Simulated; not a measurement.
# In2HgS4, HSE06: a self-consistent calculation at fixed positions

Program: an electronic-structure code (development build), plane waves with its own PAW datasets. The cell is a known structure type with other elements put in, at an estimated volume. It was generated, and needn't be a real material.

## Input

Lengths are in Å, energies in eV and positions fractional. Keys for the starting density, mixing and convergence are left out.

```yaml
crystal:
  lattice:
    - [0.0, 5.741279, 0.0]
    - [5.741279, 0.0, 0.0]
    - [2.870639, 2.870639, -5.74035]
  atoms:
    - { symbol: In, position: [0.75, 0.25, 0.5] }
    - { symbol: Hg, position: [0.0, 0.0, 0.0] }
    - { symbol: S, position: [0.365, 0.405, 0.73] }
    - { symbol: S, position: [0.595, 0.095, 0.27] }
    - { symbol: S, position: [0.905, 0.865, 0.73] }
    - { symbol: S, position: [0.135, 0.635, 0.27] }
    - { symbol: In, position: [0.5, 0.5, 0.0] }
kpoints:
  mp_grid: { grid: [2, 2, 2], shift: [0, 0, 0] }
magnetization:
  spin_polarized: false
scf:
  occupations: { method: fermi_dirac }
hamiltonian:
  pseudopotentials: { kind: paw }
  xc: hse06
basis:
  ecutwfc: 420
```

## Result

The hybrid ran on the mesh above. Its free energy and density were then corrected to a 4×4×3 mesh, by adding the change that a PBE run showed between the two meshes.

- Free energy: -28633.9451 eV per cell, -4090.5636 eV per atom (its zero depends on the PAW datasets)
- Valence electrons: 70
- k-points at the start of the run: 4
- Spin: not polarised

Electrons near each atom are the smooth valence density's integral over a sphere (radii in Å: In 1.40, Hg 1.40, S 1.32). The spheres may overlap, only waves up to 11 Å⁻¹ are summed, and the values aren't ionic charges.

| Atom | Electrons |
|---|---|
| In 1 | 11.37 |
| Hg 2 | 18.59 |
| S 3 | 5.27 |
| S 4 | 5.27 |
| S 5 | 5.27 |
| S 6 | 5.27 |
| In 7 | 11.37 |

Long-wave Fourier components of the smooth valence density, as the integral over the cell of the density times exp(-iG·r), in electrons:

| h k l | d, Å | Re | Im |
|---|---|---|---|
| 0 0 1 | 5.740 | 14.8 | 0.00 |
| 0 1 0 | 5.135 | 6.37 | -8.56 |
| 1 0 0 | 5.135 | 6.37 | 8.56 |
| 0 1 1 | 5.135 | 6.37 | 8.56 |
| 1 0 1 | 5.135 | 6.37 | -8.56 |
| 1 1 1 | 4.060 | 14.8 | 0.00 |
| 1 -1 0 | 4.060 | 14.8 | 0.00 |
| 1 1 0 | 3.315 | 29.8 | 12.1 |
| 1 -1 -1 | 3.315 | 29.8 | -12.1 |
| 1 1 2 | 3.315 | 29.8 | -12.1 |
| 1 -1 1 | 3.315 | 29.8 | 12.1 |
| 0 1 2 | 3.184 | 5.25 | -8.55 |
| 0 1 -1 | 3.184 | 5.25 | 8.55 |
| 1 0 -1 | 3.184 | 5.25 | -8.55 |

This state isn't known to be the ground state.
